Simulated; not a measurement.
# Sr7F16, r2SCAN: a self-consistent calculation at fixed positions

Program: an electronic-structure code (development build), plane waves with its own PAW datasets. The cell is a crystal's, with a point defect. It was generated, and needn't be a real material.

## Input

Lengths are in Å, energies in eV and positions fractional. Keys for the starting density, mixing and convergence are left out.

```yaml
crystal:
  lattice:
    - [0.0, 5.81866173, 5.81866173]
    - [5.81866173, 0.0, 5.81866173]
    - [5.81866173, 5.81866173, 0.0]
  atoms:
    - { symbol: Sr, position: [0.0, 0.0, 0.5] }
    - { symbol: Sr, position: [0.0, 0.5, 0.0] }
    - { symbol: Sr, position: [0.0, 0.5, 0.5] }
    - { symbol: Sr, position: [0.5, 0.0, 0.0] }
    - { symbol: Sr, position: [0.5, 0.0, 0.5] }
    - { symbol: Sr, position: [0.5, 0.5, 0.0] }
    - { symbol: Sr, position: [0.5, 0.5, 0.5] }
    - { symbol: F, position: [0.125, 0.125, 0.125], spin: 0.25 }
    - { symbol: F, position: [0.125, 0.125, 0.625], spin: 0.25 }
    - { symbol: F, position: [0.125, 0.625, 0.125], spin: 0.25 }
    - { symbol: F, position: [0.125, 0.625, 0.625] }
    - { symbol: F, position: [0.625, 0.125, 0.125], spin: 0.25 }
    - { symbol: F, position: [0.625, 0.125, 0.625] }
    - { symbol: F, position: [0.625, 0.625, 0.125] }
    - { symbol: F, position: [0.625, 0.625, 0.625] }
    - { symbol: F, position: [0.375, 0.375, 0.375] }
    - { symbol: F, position: [0.375, 0.375, 0.875] }
    - { symbol: F, position: [0.375, 0.875, 0.375] }
    - { symbol: F, position: [0.375, 0.875, 0.875], spin: 0.25 }
    - { symbol: F, position: [0.875, 0.375, 0.375] }
    - { symbol: F, position: [0.875, 0.375, 0.875], spin: 0.25 }
    - { symbol: F, position: [0.875, 0.875, 0.375], spin: 0.25 }
    - { symbol: F, position: [0.875, 0.875, 0.875], spin: 0.25 }
kpoints:
  mp_grid: { grid: [3, 3, 3], shift: [0.0, 0.0, 0.0] }
magnetization:
  spin_polarized: true
scf:
  occupations: { method: fermi_dirac, width: 0.0614 }
hamiltonian:
  pseudopotentials: { kind: paw }
  xc: r2scan
basis:
  ecutwfc: 500
```

## Result

- Free energy: -37881.8916 eV per cell, -1647.0388 eV per atom (its zero depends on the PAW datasets)
- Energy extrapolated to zero smearing: -37881.8034 eV per cell
- Valence electrons: 182
- k-points at the start of the run: 4
- Spin: collinear
- Total spin moment of the cell: about 2.0 μB

Electrons near each atom are the smooth valence density's integral over a sphere (radii in Å: Sr 1.40, F 0.96). The spheres may overlap, only waves up to 11 Å⁻¹ are summed, and the values aren't ionic charges. The spin moments are the program's own, from other spheres that don't overlap.

| Atom | Electrons | Spin moment, μB |
|---|---|---|
| Sr 1 | 8.02 | 0.00 |
| Sr 2 | 8.02 | 0.00 |
| Sr 3 | 8.02 | 0.00 |
| Sr 4 | 8.02 | 0.00 |
| Sr 5 | 8.02 | 0.00 |
| Sr 6 | 8.02 | 0.00 |
| Sr 7 | 8.02 | 0.00 |
| F 8 | 6.64 | 0.23 |
| F 9 | 6.64 | 0.23 |
| F 10 | 6.64 | 0.23 |
| F 11 | 6.74 | 0.02 |
| F 12 | 6.64 | 0.23 |
| F 13 | 6.74 | 0.02 |
| F 14 | 6.74 | 0.02 |
| F 15 | 6.74 | 0.02 |
| F 16 | 6.74 | 0.02 |
| F 17 | 6.74 | 0.02 |
| F 18 | 6.74 | 0.02 |
| F 19 | 6.64 | 0.23 |
| F 20 | 6.74 | 0.02 |
| F 21 | 6.64 | 0.23 |
| F 22 | 6.64 | 0.23 |
| F 23 | 6.64 | 0.23 |

Long-wave Fourier components of the smooth valence density, as its integral over the cell times exp(-iG·r), in electrons:

| h k l | d, Å | Re | Im |
|---|---|---|---|
| 0 0 1 | 6.719 | -8.05 | 0.00 |
| 0 1 0 | 6.719 | -8.05 | 0.00 |
| 1 0 0 | 6.719 | -8.05 | 0.00 |
| 1 1 1 | 6.719 | -8.05 | 0.00 |
| 0 1 1 | 5.819 | -7.50 | 0.00 |
| 1 0 1 | 5.819 | -7.50 | 0.00 |
| 1 1 0 | 5.819 | -7.50 | 0.00 |
| 0 1 -1 | 4.114 | -6.25 | 0.00 |
| 1 0 -1 | 4.114 | -6.25 | 0.00 |
| 1 1 2 | 4.114 | -6.25 | 0.00 |
| 1 2 1 | 4.114 | -6.25 | 0.00 |
| 1 -1 0 | 4.114 | -6.25 | 0.00 |
| 2 1 1 | 4.114 | -6.25 | 0.00 |
| 0 1 2 | 3.509 | -5.32 | 0.00 |

This state isn't known to be the ground state.
